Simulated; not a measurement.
# Na15Cl16, r2SCAN: a self-consistent calculation at fixed positions

Program: an electronic-structure code (development build), plane waves with its own PAW datasets. The cell is a crystal's, with a point defect. It was generated, and needn't be a real material.

## Input

Lengths are in Å, energies in eV and positions fractional. Keys for the starting density, mixing and convergence are left out.

```yaml
crystal:
  lattice:
    - [-5.6597183, 5.6597183, 5.6597183]
    - [5.6597183, -5.6597183, 5.6597183]
    - [5.6597183, 5.6597183, -5.6597183]
  atoms:
    - { symbol: Na, position: [0.0, 0.25, 0.75] }
    - { symbol: Na, position: [0.0, 0.5, 0.5] }
    - { symbol: Na, position: [0.0, 0.75, 0.25] }
    - { symbol: Na, position: [0.25, 0.0, 0.75] }
    - { symbol: Na, position: [0.25, 0.25, 0.5] }
    - { symbol: Na, position: [0.25, 0.5, 0.25] }
    - { symbol: Na, position: [0.25, 0.75, 0.0] }
    - { symbol: Na, position: [0.5, 0.0, 0.5] }
    - { symbol: Na, position: [0.5, 0.25, 0.25] }
    - { symbol: Na, position: [0.5, 0.5, 0.0] }
    - { symbol: Na, position: [0.5, 0.75, 0.75] }
    - { symbol: Na, position: [0.75, 0.0, 0.25] }
    - { symbol: Na, position: [0.75, 0.25, 0.0] }
    - { symbol: Na, position: [0.75, 0.5, 0.75] }
    - { symbol: Na, position: [0.75, 0.75, 0.5] }
    - { symbol: Cl, position: [0.5, 0.5, 0.5] }
    - { symbol: Cl, position: [0.5, 0.75, 0.25] }
    - { symbol: Cl, position: [0.5, 0.0, 0.0] }
    - { symbol: Cl, position: [0.5, 0.25, 0.75] }
    - { symbol: Cl, position: [0.75, 0.5, 0.25] }
    - { symbol: Cl, position: [0.75, 0.75, 0.0], spin: 0.1667 }
    - { symbol: Cl, position: [0.75, 0.0, 0.75], spin: 0.1667 }
    - { symbol: Cl, position: [0.75, 0.25, 0.5] }
    - { symbol: Cl, position: [0.0, 0.5, 0.0] }
    - { symbol: Cl, position: [0.0, 0.75, 0.75], spin: 0.1667 }
    - { symbol: Cl, position: [0.0, 0.0, 0.5] }
    - { symbol: Cl, position: [0.0, 0.25, 0.25], spin: 0.1667 }
    - { symbol: Cl, position: [0.25, 0.5, 0.75] }
    - { symbol: Cl, position: [0.25, 0.75, 0.5] }
    - { symbol: Cl, position: [0.25, 0.0, 0.25], spin: 0.1667 }
    - { symbol: Cl, position: [0.25, 0.25, 0.0], spin: 0.1667 }
kpoints:
  mp_grid: { grid: [3, 3, 3], shift: [0.5, 0.5, 0.5] }
magnetization:
  spin_polarized: true
scf:
  occupations: { method: fermi_dirac }
hamiltonian:
  pseudopotentials: { kind: paw }
  xc: r2scan
basis:
  ecutwfc: 500
```

## Result

- Free energy: -39727.1703 eV per cell, -1281.5216 eV per atom (its zero depends on the PAW datasets)
- Energy extrapolated to zero smearing: -39726.9811 eV per cell
- Valence electrons: 247
- k-points at the start of the run: 4
- Spin: collinear, with every site's spin moment under 0.01 μB

Electrons near each atom are the smooth valence density's integral over a sphere (radii in Å: Na 1.40, Cl 1.28). The spheres may overlap, only waves up to 11 Å⁻¹ are summed, and the values aren't ionic charges.

| Atom | Electrons |
|---|---|
| Na 1 | 8.24 |
| Na 2 | 8.24 |
| Na 3 | 8.24 |
| Na 4 | 8.24 |
| Na 5 | 8.24 |
| Na 6 | 8.24 |
| Na 7 | 8.24 |
| Na 8 | 8.24 |
| Na 9 | 8.24 |
| Na 10 | 8.24 |
| Na 11 | 8.24 |
| Na 12 | 8.24 |
| Na 13 | 8.24 |
| Na 14 | 8.24 |
| Na 15 | 8.24 |
| Cl 16 | 6.25 |
| Cl 17 | 6.25 |
| Cl 18 | 6.25 |
| Cl 19 | 6.25 |
| Cl 20 | 6.25 |
| Cl 21 | 6.20 |
| Cl 22 | 6.20 |
| Cl 23 | 6.25 |
| Cl 24 | 6.25 |
| Cl 25 | 6.20 |
| Cl 26 | 6.25 |
| Cl 27 | 6.20 |
| Cl 28 | 6.25 |
| Cl 29 | 6.25 |
| Cl 30 | 6.20 |
| Cl 31 | 6.20 |

Long-wave Fourier components of the smooth valence density, as its integral over the cell times exp(-iG·r), in electrons:

| h k l | d, Å | Re | Im |
|---|---|---|---|
| 0 0 1 | 8.004 | -8.32 | 0.00 |
| 0 1 0 | 8.004 | -8.32 | 0.00 |
| 0 1 -1 | 8.004 | -8.32 | 0.00 |
| 1 0 0 | 8.004 | -8.32 | 0.00 |
| 1 0 -1 | 8.004 | -8.32 | 0.00 |
| 1 -1 0 | 8.004 | -8.32 | 0.00 |
| 1 -1 -1 | 5.660 | -7.88 | 0.00 |
| 1 1 -1 | 5.660 | -7.88 | 0.00 |
| 1 -1 1 | 5.660 | -7.88 | 0.00 |
| 2 0 -1 | 4.621 | -7.58 | 0.00 |
| 2 -1 0 | 4.621 | -7.58 | 0.00 |
| 2 -1 -1 | 4.621 | -7.58 | 0.00 |
| 0 1 1 | 4.621 | -7.58 | 0.00 |
| 0 1 -2 | 4.621 | -7.58 | 0.00 |

This state isn't known to be the ground state.
